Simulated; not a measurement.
# N3O6CdCs, PBE: a self-consistent calculation at fixed positions

Program: an electronic-structure code (development build), plane waves with its own PAW datasets. The cell is strained, with displaced atoms. It was generated, and needn't be a real material.

## Input

Lengths are in Å, energies in eV and positions fractional. Keys for the starting density, mixing and convergence are left out.

```yaml
crystal:
  lattice:
    - [3.871501, 2.112186, 3.110009]
    - [-3.98745, 2.138286, 3.23423]
    - [-0.035372, -4.497862, 3.347989]
  atoms:
    - { symbol: "N", position: [0.042239, 0.08344, 0.515589] }
    - { symbol: "N", position: [0.487826, 0.038023, 0.085222] }
    - { symbol: "N", position: [0.095029, 0.498565, 0.053648] }
    - { symbol: O, position: [0.864534, 0.018526, 0.581501] }
    - { symbol: O, position: [0.589435, 0.864597, 0.994482] }
    - { symbol: O, position: [0.978271, 0.613395, 0.860206] }
    - { symbol: Cd, position: [0.023035, 0.025266, 0.025516] }
    - { symbol: O, position: [0.232132, 0.081497, 0.561447] }
    - { symbol: O, position: [0.607203, 0.230686, 0.07947] }
    - { symbol: O, position: [0.073456, 0.579778, 0.232081] }
    - { symbol: Cs, position: [0.582552, 0.560885, 0.559462] }
kpoints:
  mp_grid: { grid: [4, 3, 3], shift: [0.0, 0.0, 0.5] }
magnetization:
  spin_polarized: false
scf:
  occupations: { method: fermi_dirac }
  lower_state_search: "off"
hamiltonian:
  pseudopotentials: { kind: paw }
  xc: pbe
basis:
  ecutwfc: 420
```

## Result

- Free energy: -18468.7119 eV per cell, -1678.9738 eV per atom (its zero depends on the PAW datasets)
- Energy extrapolated to zero smearing: -18468.7050 eV per cell
- Valence electrons: 80
- k-points at the start of the run: 19
- Spin: not polarised

Electrons near each atom are the smooth valence density's integral over a sphere (radii in Å: N 1.02, O 0.95, Cd 1.40, Cs 1.40). The spheres may overlap, only waves up to 11 Å⁻¹ are summed, and the values aren't ionic charges.

| Atom | Electrons |
|---|---|
| N 1 | 7.72 |
| N 2 | 6.13 |
| N 3 | 6.14 |
| O 4 | 6.44 |
| O 5 | 5.97 |
| O 6 | 5.71 |
| Cd 7 | 18.53 |
| O 8 | 6.43 |
| O 9 | 5.98 |
| O 10 | 6.24 |
| Cs 11 | 6.71 |

Long-wave Fourier components of the smooth valence density, as its integral over the cell times exp(-iG·r), in electrons:

| h k l | d, Å | Re | Im |
|---|---|---|---|
| 0 0 1 | 5.600 | 19.6 | -2.59 |
| 0 1 0 | 5.554 | 20.4 | -2.04 |
| 1 0 0 | 5.392 | 20.7 | 0.00 |
| 0 1 1 | 4.033 | 5.26 | 2.40 |
| 1 0 1 | 3.938 | 4.37 | 1.56 |
| 1 -1 0 | 3.928 | 10.3 | -0.94 |
| 0 1 -1 | 3.859 | 10.9 | 0.67 |
| 1 0 -1 | 3.833 | 10.9 | 0.99 |
| 1 1 0 | 3.812 | 5.76 | 0.24 |
| 1 -1 -1 | 3.233 | -8.72 | -7.27 |
| 1 1 1 | 3.226 | 2.31 | 8.67 |
| 1 -1 1 | 3.198 | -7.53 | 7.86 |
| 1 1 -1 | 3.082 | -7.23 | 7.09 |
| 0 0 2 | 2.800 | 27.3 | -17.0 |

This state isn't known to be the ground state.
